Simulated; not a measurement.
# Zr2Ir4, HSE06: a self-consistent calculation at fixed positions

Program: an electronic-structure code (development build), plane waves with its own PAW datasets. The cell is strained, with displaced atoms. It was generated, and needn't be a real material.

## Input

Lengths are in Å, energies in eV and positions fractional. Keys for the starting density, mixing and convergence are left out.

```yaml
crystal:
  lattice:
    - [-0.01694, 3.68605, 3.70033]
    - [3.669497, -0.003359, 3.686749]
    - [3.657257, 3.660228, 0.008882]
  atoms:
    - { symbol: Zr, position: [0.026496, 0.022709, 0.964014] }
    - { symbol: Zr, position: [0.226249, 0.239912, 0.280143] }
    - { symbol: Ir, position: [0.598343, 0.607714, 0.633083] }
    - { symbol: Ir, position: [0.157306, 0.599527, 0.616155] }
    - { symbol: Ir, position: [0.625393, 0.605821, 0.141806] }
    - { symbol: Ir, position: [0.650455, 0.10514, 0.632405] }
kpoints:
  mp_grid: { grid: [3, 3, 3], shift: [0, 0, 0] }
magnetization:
  spin_polarized: false
scf:
  occupations: { method: fermi_dirac }
hamiltonian:
  pseudopotentials: { kind: paw }
  xc: hse06
basis:
  ecutwfc: 420
```

## Result

The hybrid ran on the mesh above. Its free energy and density were then corrected to a 4×4×4 mesh, by adding the change that a PBE run showed between the two meshes.

- Free energy: -56123.6156 eV per cell, -9353.9359 eV per atom (its zero depends on the PAW datasets)
- Valence electrons: 92
- k-points at the start of the run: 14
- Spin: not polarised

Electrons near each atom are the smooth valence density's integral over a sphere (radii in Å: Zr 1.40, Ir 1.40). The spheres may overlap, only waves up to 11 Å⁻¹ are summed, and the values aren't ionic charges.

| Atom | Electrons |
|---|---|
| Zr 1 | 9.98 |
| Zr 2 | 9.98 |
| Ir 3 | 16.46 |
| Ir 4 | 16.47 |
| Ir 5 | 16.39 |
| Ir 6 | 16.37 |

Long-wave Fourier components of the smooth valence density, as its integral over the cell times exp(-iG·r), in electrons:

| h k l | d, Å | Re | Im |
|---|---|---|---|
| 1 0 0 | 4.269 | -10.8 | 6.94 |
| 0 1 0 | 4.248 | -11.9 | 6.37 |
| 1 1 1 | 4.243 | -13.1 | -8.45 |
| 0 0 1 | 4.229 | -12.4 | 11.5 |
| 1 1 0 | 3.689 | 5.38 | -3.28 |
| 1 0 1 | 3.675 | 1.96 | 0.88 |
| 0 1 1 | 3.672 | 2.15 | 1.80 |
| 2 1 1 | 2.611 | 9.96 | -4.02 |
| 1 -1 0 | 2.608 | 10.4 | 5.27 |
| 1 0 -1 | 2.604 | 8.98 | 1.94 |
| 1 2 1 | 2.601 | 9.70 | -1.25 |
| 0 1 -1 | 2.596 | 9.21 | -1.70 |
| 1 1 2 | 2.587 | 9.41 | -1.30 |
| 2 1 0 | 2.229 | 8.78 | 13.3 |

This state isn't known to be the ground state.
